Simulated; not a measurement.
# Bi2Ir2Ba, PBEsol +U: a self-consistent calculation at fixed positions

Program: an electronic-structure code (development build), plane waves with its own PAW datasets. The cell is a known structure type with other elements put in, at an estimated volume. It was generated, and needn't be a real material.

## Input

Lengths are in Å, energies in eV and positions fractional. Keys for the starting density, mixing and convergence are left out.

```yaml
crystal:
  lattice:
    - [2.371443, 4.107457, 0.0]
    - [-2.371443, 4.107457, 0.0]
    - [0.0, 0.0, 8.021919]
  atoms:
    - { symbol: Bi, position: [0.3333, 0.3334, 0.2641] }
    - { symbol: Bi, position: [0.6667, 0.6666, 0.7359] }
    - { symbol: Ir, position: [0.3333, 0.3334, 0.6274], spin: 1, spin_axis: [1.0, 0.0, 0.0] }
    - { symbol: Ir, position: [0.6667, 0.6666, 0.3726], spin: 1, spin_axis: [-0.5, 0.86602, 0.0] }
    - { symbol: Ba, position: [0.0, 0.0, 0.0] }
kpoints:
  mp_grid: { grid: [5, 5, 3], shift: [0.0, 0.0, 0.5] }
magnetization:
  noncollinear: true
  spin_orbit: false
scf:
  occupations: { method: fermi_dirac }
hamiltonian:
  pseudopotentials: { kind: paw }
  xc: pbesol
  hubbard:
    projectors: all-electron-ortho-atomic
    sites: [{ species: Ir, l: d, u_eff: 3.07 }]
basis:
  ecutwfc: 420
```

## Result

- Free energy: -53938.7388 eV per cell, -10787.7478 eV per atom (its zero depends on the PAW datasets)
- Energy extrapolated to zero smearing: -53938.6712 eV per cell
- Valence electrons: 74
- k-points at the start of the run: 75
- Spin: spinor wavefunctions, with every site's spin moment under 0.01 μB

Electrons near each atom are the smooth valence density's integral over a sphere (radii in Å: Bi 1.40, Ir 1.40, Ba 1.40). The spheres may overlap, only waves up to 11 Å⁻¹ are summed, and the values aren't ionic charges.

| Atom | Electrons |
|---|---|
| Bi 1 | 12.85 |
| Bi 2 | 12.85 |
| Ir 3 | 15.70 |
| Ir 4 | 15.70 |
| Ba 5 | 7.37 |

Eigenvalues of the Hubbard occupation matrices (spin and orbital together):

- Ir 3 5d: 0.80 0.80 0.80 0.80 0.83 0.83 0.89 0.89 0.89 0.89
- Ir 4 5d: 0.80 0.80 0.80 0.80 0.83 0.83 0.89 0.89 0.89 0.89

Long-wave Fourier components of the smooth valence density, as its integral over the cell times exp(-iG·r), in electrons:

| h k l | d, Å | Re | Im |
|---|---|---|---|
| 0 0 1 | 8.022 | -16.1 | 0.00 |
| 0 1 0 | 4.107 | -17.7 | 0.00 |
| 1 0 0 | 4.107 | -17.7 | 0.00 |
| 1 1 0 | 4.107 | -17.7 | 0.00 |
| 0 0 2 | 4.011 | -15.7 | 0.00 |
| 0 1 1 | 3.656 | 12.0 | 0.00 |
| 0 1 -1 | 3.656 | 15.2 | 0.00 |
| 1 0 1 | 3.656 | 11.9 | 0.00 |
| 1 0 -1 | 3.656 | 15.1 | 0.00 |
| 1 1 1 | 3.656 | 15.1 | 0.00 |
| 1 1 -1 | 3.656 | 11.9 | 0.00 |
| 0 1 2 | 2.870 | -3.35 | 0.00 |
| 0 1 -2 | 2.870 | 25.1 | 0.00 |
| 1 0 2 | 2.870 | -3.36 | 0.00 |

This state isn't known to be the ground state.
